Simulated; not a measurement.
# Na4Cu2As2, a composed functional: a self-consistent calculation at fixed positions

Program: an electronic-structure code (development build), plane waves with its own PAW datasets. The cell is a known structure type with other elements put in, at an estimated volume. It was generated, and needn't be a real material.

## Input

Lengths are in Å, energies in eV and positions fractional. Keys for the starting density, mixing and convergence are left out.

```yaml
crystal:
  lattice:
    - [4.285106, 3.587984, 0.0]
    - [4.285106, -3.587984, 0.0]
    - [0.0, 0.0, -5.450225]
  atoms:
    - { symbol: Na, position: [0.683, 0.963, 0.722] }
    - { symbol: Na, position: [0.317, 0.037, 0.222] }
    - { symbol: Na, position: [0.963, 0.683, 0.278] }
    - { symbol: Na, position: [0.037, 0.317, 0.778] }
    - { symbol: Cu, position: [0.5052, 0.5052, 0.0] }
    - { symbol: Cu, position: [0.4948, 0.4948, 0.5] }
    - { symbol: As, position: [0.2158, 0.7842, 0.75] }
    - { symbol: As, position: [0.7842, 0.2158, 0.25] }
kpoints:
  mp_grid: { grid: [2, 2, 2], shift: [0, 0, 0] }
magnetization:
  spin_polarized: false
scf:
  occupations: { method: methfessel_paxton, width: 0.0857 }
hamiltonian:
  pseudopotentials: { kind: paw }
  xc:
    exchange: pbe
    correlation: pbe
    exx: { coeff: 0.414, omega: 0.101 }
basis:
  ecutwfc: 420
```

## Result

The hybrid ran on the mesh above. Its free energy and density were then corrected to a 3×3×4 mesh, by adding the change that a PBE run showed between the two meshes.

- Free energy: -28913.9435 eV per cell, -3614.2429 eV per atom (its zero depends on the PAW datasets)
- Valence electrons: 104
- k-points at the start of the run: 6
- Spin: not polarised

Electrons near each atom are the smooth valence density's integral over a sphere (radii in Å: Na 1.40, Cu 1.40, As 1.40). The spheres may overlap, only waves up to 11 Å⁻¹ are summed, and the values aren't ionic charges.

| Atom | Electrons |
|---|---|
| Na 1 | 8.30 |
| Na 2 | 8.30 |
| Na 3 | 8.30 |
| Na 4 | 8.30 |
| Cu 5 | 18.46 |
| Cu 6 | 18.46 |
| As 7 | 14.12 |
| As 8 | 14.12 |

Long-wave Fourier components of the smooth valence density, as the integral over the cell of the density times exp(-iG·r), in electrons:

| h k l | d, Å | Re | Im |
|---|---|---|---|
| 0 1 0 | 5.502 | -20.2 | 0.00 |
| 1 0 0 | 5.502 | -20.2 | 0.00 |
| 1 1 0 | 4.285 | 39.3 | 0.00 |
| 0 1 1 | 3.872 | -13.2 | -1.86 |
| 0 1 -1 | 3.872 | 13.2 | -1.86 |
| 1 0 1 | 3.872 | 13.2 | -1.86 |
| 1 0 -1 | 3.872 | -13.2 | -1.86 |
| 1 -1 0 | 3.588 | 5.42 | 0.00 |
| 1 1 1 | 3.369 | 0.00 | -5.87 |
| 1 1 -1 | 3.369 | 0.00 | -5.87 |
| 1 -1 1 | 2.997 | -17.3 | 0.00 |
| 1 -1 -1 | 2.997 | 17.3 | 0.00 |
| 0 2 0 | 2.751 | 13.9 | 0.00 |
| 2 0 0 | 2.751 | 13.9 | 0.00 |

This state isn't known to be the ground state.
